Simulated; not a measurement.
# Ba2CoO6W, a composed functional: a self-consistent calculation at fixed positions

Program: an electronic-structure code (development build), plane waves with its own PAW datasets. The cell matches entry 4031514 of the Crystallography Open Database, at 0.975 times its volume per atom.

## Input

Lengths are in Å, energies in eV and positions fractional. Keys for the starting density, mixing and convergence are left out.

```yaml
crystal:
  lattice:
    - [0.0, 4.019665, 4.019665]
    - [4.019665, 0.0, 4.019665]
    - [4.019665, 4.019665, 0.0]
  atoms:
    - { symbol: Ba, position: [0.25, 0.25, 0.25] }
    - { symbol: Ba, position: [0.75, 0.75, 0.75] }
    - { symbol: Co, position: [0.0, 0.0, 0.0] }
    - { symbol: O, position: [0.7375, 0.2625, 0.2625] }
    - { symbol: O, position: [0.2625, 0.7375, 0.2625] }
    - { symbol: O, position: [0.2625, 0.7375, 0.7375] }
    - { symbol: O, position: [0.7375, 0.2625, 0.7375] }
    - { symbol: O, position: [0.2625, 0.2625, 0.7375] }
    - { symbol: O, position: [0.7375, 0.7375, 0.2625] }
    - { symbol: W, position: [0.5, 0.5, 0.5] }
kpoints:
  mp_grid: { grid: [4, 4, 4], shift: [0.0, 0.0, 0.0] }
magnetization:
  spin_polarized: false
scf:
  occupations: { method: fermi_dirac }
  lower_state_search: "off"
hamiltonian:
  pseudopotentials: { kind: paw }
  xc: { exchange: { b88: 0.65, pbe: 0.35 }, correlation: pbe }
basis:
  ecutwfc: 420
```

## Result

- Free energy: -30886.6637 eV per cell, -3088.6664 eV per atom (its zero depends on the PAW datasets)
- Energy extrapolated to zero smearing: -30886.5938 eV per cell
- Valence electrons: 87
- k-points at the start of the run: 8
- Spin: not polarised

Electrons near each atom are the smooth valence density's integral over a sphere (radii in Å: Ba 1.40, Co 1.39, O 0.95, W 1.40). The spheres may overlap, only waves up to 11 Å⁻¹ are summed, and the values aren't ionic charges.

| Atom | Electrons |
|---|---|
| Ba 1 | 7.40 |
| Ba 2 | 7.40 |
| Co 3 | 16.54 |
| O 4 | 5.75 |
| O 5 | 5.75 |
| O 6 | 5.75 |
| O 7 | 5.75 |
| O 8 | 5.75 |
| O 9 | 5.75 |
| W 10 | 13.67 |

Long-wave Fourier components of the smooth valence density, as its integral over the cell times exp(-iG·r), in electrons:

| h k l | d, Å | Re | Im |
|---|---|---|---|
| 0 0 1 | 4.641 | 1.98 | 0.00 |
| 0 1 0 | 4.641 | 1.98 | 0.00 |
| 1 0 0 | 4.641 | 1.98 | 0.00 |
| 1 1 1 | 4.641 | 1.98 | 0.00 |
| 0 1 1 | 4.020 | 23.2 | 0.00 |
| 1 0 1 | 4.020 | 23.2 | 0.00 |
| 1 1 0 | 4.020 | 23.2 | 0.00 |
| 0 1 -1 | 2.842 | 16.6 | 0.00 |
| 1 0 -1 | 2.842 | 16.6 | 0.00 |
| 1 1 2 | 2.842 | 16.6 | 0.00 |
| 1 2 1 | 2.842 | 16.6 | 0.00 |
| 1 -1 0 | 2.842 | 16.6 | 0.00 |
| 2 1 1 | 2.842 | 16.6 | 0.00 |
| 0 1 2 | 2.424 | 6.25 | 0.00 |

This state isn't known to be the ground state.
